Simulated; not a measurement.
# Mn2Se2, B3LYP: a self-consistent calculation at fixed positions

Program: an electronic-structure code (development build), plane waves with its own PAW datasets. The cell matches entry 9008872 of the Crystallography Open Database, at 0.974 times its volume per atom.

## Input

Lengths are in Å, energies in eV and positions fractional. Keys for the starting density, mixing and convergence are left out.

```yaml
crystal:
  lattice:
    - [4.08434188, 0.0, 0.0]
    - [-2.04217094, 3.53713921, 0.0]
    - [0.0, 0.0, 6.66183919]
  atoms:
    - { symbol: Mn, position: [0.33333, 0.66667, 0.0], spin: 4.5 }
    - { symbol: Mn, position: [0.66666, 0.33333, 0.5], spin: -4.5 }
    - { symbol: Se, position: [0.33333, 0.66667, 0.385] }
    - { symbol: Se, position: [0.66666, 0.33333, 0.885] }
kpoints:
  mp_grid: { grid: [5, 5, 3], shift: [0, 0, 0] }
magnetization:
  spin_polarized: true
scf:
  occupations: { method: fermi_dirac, width: 0.0299 }
hamiltonian:
  pseudopotentials: { kind: paw }
  xc: b3lyp
basis:
  ecutwfc: 420
```

## Result

- Free energy: -18771.4892 eV per cell, -4692.8723 eV per atom (its zero depends on the PAW datasets)
- Energy extrapolated to zero smearing: -18771.4892 eV per cell
- Valence electrons: 62
- k-points at the start of the run: 12
- Spin: collinear
- Total spin moment of the cell: about 0.0 μB

Electrons near each atom are the smooth valence density's integral over a sphere (radii in Å: Mn 1.40, Se 1.40). The spheres may overlap, only waves up to 11 Å⁻¹ are summed, and the values aren't ionic charges. The spin moments are the program's own, from other spheres that don't overlap.

| Atom | Electrons | Spin moment, μB |
|---|---|---|
| Mn 1 | 14.09 | 4.29 |
| Mn 2 | 14.09 | -4.29 |
| Se 3 | 15.30 | -0.04 |
| Se 4 | 15.30 | 0.04 |

Long-wave Fourier components of the smooth valence density, as its integral over the cell times exp(-iG·r), in electrons:

| h k l | d, Å | Re | Im |
|---|---|---|---|
| 0 1 0 | 3.537 | -23.3 | 0.00 |
| 1 0 0 | 3.537 | -23.3 | 0.00 |
| 1 -1 0 | 3.537 | -23.3 | 0.00 |
| 0 0 2 | 3.331 | 24.8 | 23.2 |
| 0 1 1 | 3.124 | 12.9 | 3.67 |
| 0 1 -1 | 3.124 | -12.9 | 3.67 |
| 1 0 1 | 3.124 | -12.9 | -3.67 |
| 1 0 -1 | 3.124 | 12.9 | -3.67 |
| 1 -1 1 | 3.124 | 12.9 | 3.67 |
| 1 -1 -1 | 3.124 | -12.9 | 3.67 |
| 0 1 2 | 2.425 | -10.2 | -9.23 |
| 0 1 -2 | 2.425 | -10.2 | 9.23 |
| 1 0 2 | 2.425 | -10.2 | -9.23 |
| 1 0 -2 | 2.425 | -10.2 | 9.23 |

This state isn't known to be the ground state.
